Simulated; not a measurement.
# Eu2Se8K2P2, PBEsol: a self-consistent calculation at fixed positions

Program: an electronic-structure code (development build), plane waves with its own PAW datasets. The cell is strained, with displaced atoms. It was generated, and needn't be a real material.

## Input

Lengths are in Å, energies in eV and positions fractional. Keys for the starting density, mixing and convergence are left out.

```yaml
crystal:
  lattice:
    - [7.031669, 0.118564, 0.10148]
    - [0.120386, 6.980423, 0.01232]
    - [-2.692486, -0.032283, 8.484844]
  atoms:
    - { symbol: Eu, position: [0.728648, 0.256886, 0.556644] }
    - { symbol: Eu, position: [0.249421, 0.75194, 0.453013] }
    - { symbol: Se, position: [0.11044, 0.261493, 0.855285] }
    - { symbol: Se, position: [0.87854, 0.745973, 0.147922] }
    - { symbol: Se, position: [0.131186, 0.258491, 0.455733] }
    - { symbol: Se, position: [0.84813, 0.731535, 0.541744] }
    - { symbol: Se, position: [0.488751, 0.01531, 0.250753] }
    - { symbol: Se, position: [0.492164, 0.51123, 0.738613] }
    - { symbol: Se, position: [0.50226, 0.012921, 0.747361] }
    - { symbol: Se, position: [0.503234, 0.480333, 0.260726] }
    - { symbol: K, position: [0.798488, 0.246914, 0.060117] }
    - { symbol: K, position: [0.212462, 0.751192, 0.939281] }
    - { symbol: P, position: [0.290422, 0.258041, 0.6996] }
    - { symbol: P, position: [0.693423, 0.756287, 0.306631] }
kpoints:
  mp_grid: { grid: [3, 3, 2], shift: [0.5, 0.5, 0.0] }
magnetization:
  spin_polarized: false
scf:
  occupations: { method: fermi_dirac, width: 0.0311 }
  lower_state_search: "off"
hamiltonian:
  pseudopotentials: { kind: paw }
  xc: pbesol
basis:
  ecutwfc: 420
```

## Result

- Free energy: -65232.5326 eV per cell, -4659.4666 eV per atom (its zero depends on the PAW datasets)
- Energy extrapolated to zero smearing: -65232.2803 eV per cell
- Valence electrons: 190
- k-points at the start of the run: 10
- Spin: not polarised

Electrons near each atom are the smooth valence density's integral over a sphere (radii in Å: Eu 1.40, Se 1.40, K 1.40, P 1.39). The spheres may overlap, only waves up to 11 Å⁻¹ are summed, and the values aren't ionic charges.

| Atom | Electrons |
|---|---|
| Eu 1 | 14.69 |
| Eu 2 | 14.66 |
| Se 3 | 15.17 |
| Se 4 | 15.12 |
| Se 5 | 15.14 |
| Se 6 | 15.23 |
| Se 7 | 15.06 |
| Se 8 | 15.08 |
| Se 9 | 15.12 |
| Se 10 | 15.01 |
| K 11 | 7.81 |
| K 12 | 7.80 |
| P 13 | 5.27 |
| P 14 | 5.19 |

Long-wave Fourier components of the smooth valence density, as its integral over the cell times exp(-iG·r), in electrons:

| h k l | d, Å | Re | Im |
|---|---|---|---|
| 0 0 1 | 8.523 | -30.3 | 0.50 |
| 0 1 0 | 6.977 | -4.26 | -3.44 |
| 1 0 0 | 6.730 | -18.7 | 0.34 |
| 1 0 -1 | 6.228 | -8.21 | 0.01 |
| 0 1 1 | 5.406 | 25.8 | -1.85 |
| 0 1 -1 | 5.391 | -18.4 | 0.83 |
| 1 1 0 | 4.927 | -8.28 | 1.06 |
| 1 -1 0 | 4.765 | 3.69 | -3.25 |
| 1 1 -1 | 4.715 | -10.6 | -0.55 |
| 1 0 1 | 4.667 | 14.2 | -1.27 |
| 1 -1 -1 | 4.581 | 12.9 | 4.53 |
| 0 0 2 | 4.261 | -12.0 | -0.91 |
| 1 0 -2 | 4.188 | 16.2 | -1.74 |
| 1 1 1 | 3.925 | 6.48 | 1.23 |

This state isn't known to be the ground state.
